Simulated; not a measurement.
# MnO6MoSr2, BLYP: a self-consistent calculation at fixed positions

Program: an electronic-structure code (development build), plane waves with its own PAW datasets. The cell is a known structure type with other elements put in, at an estimated volume. It was generated, and needn't be a real material.

## Input

Lengths are in Å, energies in eV and positions fractional. Keys for the starting density, mixing and convergence are left out.

```yaml
crystal:
  lattice:
    - [0.0, 3.924866, 3.924866]
    - [3.924866, 0.0, 3.924866]
    - [3.924866, 3.924866, 0.0]
  atoms:
    - { symbol: Mn, position: [0.0, 0.0, 0.0] }
    - { symbol: O, position: [0.7357, 0.2643, 0.2643] }
    - { symbol: O, position: [0.2643, 0.7357, 0.2643] }
    - { symbol: O, position: [0.2643, 0.7357, 0.7357] }
    - { symbol: O, position: [0.7357, 0.2643, 0.7357] }
    - { symbol: O, position: [0.2643, 0.2643, 0.7357] }
    - { symbol: O, position: [0.7357, 0.7357, 0.2643] }
    - { symbol: Mo, position: [0.5, 0.5, 0.5] }
    - { symbol: Sr, position: [0.25, 0.25, 0.25] }
    - { symbol: Sr, position: [0.75, 0.75, 0.75] }
kpoints:
  mp_grid: { grid: [4, 4, 4], shift: [0.0, 0.0, 0.0] }
magnetization:
  spin_polarized: false
scf:
  occupations: { method: fermi_dirac }
  lower_state_search: "off"
hamiltonian:
  pseudopotentials: { kind: paw }
  xc: blyp
basis:
  ecutwfc: 420
```

## Result

- Free energy: -19412.8426 eV per cell, -1941.2843 eV per atom (its zero depends on the PAW datasets)
- Energy extrapolated to zero smearing: -19412.7522 eV per cell
- Valence electrons: 85
- k-points at the start of the run: 8
- Spin: not polarised

Electrons near each atom are the smooth valence density's integral over a sphere (radii in Å: Mn 1.40, O 0.95, Mo 1.40, Sr 1.40). The spheres may overlap, only waves up to 11 Å⁻¹ are summed, and the values aren't ionic charges.

| Atom | Electrons |
|---|---|
| Mn 1 | 14.74 |
| O 2 | 5.80 |
| O 3 | 5.80 |
| O 4 | 5.80 |
| O 5 | 5.80 |
| O 6 | 5.80 |
| O 7 | 5.80 |
| Mo 8 | 14.61 |
| Sr 9 | 8.04 |
| Sr 10 | 8.04 |

Long-wave Fourier components of the smooth valence density, as the integral over the cell of the density times exp(-iG·r), in electrons:

| h k l | d, Å | Re | Im |
|---|---|---|---|
| 0 1 0 | 4.532 | -0.69 | 0.00 |
| 1 0 0 | 4.532 | -0.69 | 0.00 |
| 0 0 1 | 4.532 | -0.69 | 0.00 |
| 1 1 1 | 4.532 | -0.69 | 0.00 |
| 1 1 0 | 3.925 | 19.6 | 0.00 |
| 0 1 1 | 3.925 | 19.6 | 0.00 |
| 1 0 1 | 3.925 | 19.6 | 0.00 |
| 1 -1 0 | 2.775 | 16.9 | 0.00 |
| 0 1 -1 | 2.775 | 16.9 | 0.00 |
| 1 0 -1 | 2.775 | 16.9 | 0.00 |
| 1 2 1 | 2.775 | 16.9 | 0.00 |
| 2 1 1 | 2.775 | 16.9 | 0.00 |
| 1 1 2 | 2.775 | 16.9 | 0.00 |
| 0 2 1 | 2.367 | 3.76 | 0.00 |

This state isn't known to be the ground state. Spin polarisation was switched off, and a magnetic state may lie much lower.
